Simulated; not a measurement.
# Ir9Ce2, PBE: a self-consistent calculation at fixed positions

Program: an electronic-structure code (development build), plane waves with its own PAW datasets. The cell is a known structure type with other elements put in, then strained and with its atoms displaced. It was generated, and needn't be a real material.

## Input

Lengths are in Å, energies in eV and positions fractional. Keys for the starting density, mixing and convergence are left out.

```yaml
crystal:
  lattice:
    - [4.152395, -0.027713, 0.003699]
    - [-0.027713, 4.122462, -0.004606]
    - [0.009657, -0.012026, 10.903447]
  atoms:
    - { symbol: Ir, position: [0.030128, 0.028236, 0.482273] }
    - { symbol: Ce, position: [0.004659, 0.981834, 0.79396] }
    - { symbol: Ce, position: [0.937397, 0.019728, 0.193854] }
    - { symbol: Ir, position: [0.472288, 0.00512, 0.995823] }
    - { symbol: Ir, position: [0.04537, 0.547922, 0.00812] }
    - { symbol: Ir, position: [0.012897, 0.483279, 0.627006] }
    - { symbol: Ir, position: [0.500861, 0.968752, 0.600663] }
    - { symbol: Ir, position: [0.02683, 0.514231, 0.400881] }
    - { symbol: Ir, position: [0.515633, 0.000927, 0.370656] }
    - { symbol: Ir, position: [0.43747, 0.504057, 0.806785] }
    - { symbol: Ir, position: [0.527123, 0.519754, 0.188643] }
kpoints:
  mp_grid: { grid: [4, 5, 2], shift: [0.0, 0.5, 0.5] }
magnetization:
  spin_polarized: false
scf:
  occupations: { method: fermi_dirac }
  lower_state_search: "off"
hamiltonian:
  pseudopotentials: { kind: paw }
  xc: pbe
basis:
  ecutwfc: 420
```

## Result

- Free energy: -120565.2444 eV per cell, -10960.4768 eV per atom (its zero depends on the PAW datasets)
- Energy extrapolated to zero smearing: -120565.0644 eV per cell
- Valence electrons: 177
- k-points at the start of the run: 20
- Spin: not polarised

Electrons near each atom are the smooth valence density's integral over a sphere (radii in Å: Ir 1.40, Ce 1.40). The spheres may overlap, only waves up to 11 Å⁻¹ are summed, and the values aren't ionic charges.

| Atom | Electrons |
|---|---|
| Ir 1 | 17.33 |
| Ce 2 | 9.73 |
| Ce 3 | 9.80 |
| Ir 4 | 15.89 |
| Ir 5 | 15.93 |
| Ir 6 | 16.28 |
| Ir 7 | 16.22 |
| Ir 8 | 16.60 |
| Ir 9 | 16.42 |
| Ir 10 | 15.97 |
| Ir 11 | 15.97 |

Long-wave Fourier components of the smooth valence density, as its integral over the cell times exp(-iG·r), in electrons:

| h k l | d, Å | Re | Im |
|---|---|---|---|
| 0 0 1 | 10.903 | -13.8 | -1.80 |
| 0 0 2 | 5.452 | 14.9 | 0.59 |
| 1 0 0 | 4.152 | 1.26 | -10.2 |
| 0 1 0 | 4.122 | 1.58 | 5.14 |
| 1 0 1 | 3.882 | -7.76 | 0.45 |
| 1 0 -1 | 3.878 | -25.6 | -4.13 |
| 0 1 -1 | 3.859 | -15.3 | 7.95 |
| 0 1 1 | 3.853 | -16.0 | 0.25 |
| 0 0 3 | 3.635 | 6.04 | -6.42 |
| 1 0 2 | 3.306 | 22.9 | -7.03 |
| 1 0 -2 | 3.300 | 11.8 | -7.19 |
| 0 1 -2 | 3.292 | 16.8 | -4.18 |
| 0 1 2 | 3.285 | 18.4 | 5.74 |
| 1 -1 0 | 2.945 | -21.2 | 8.22 |

This state isn't known to be the ground state.
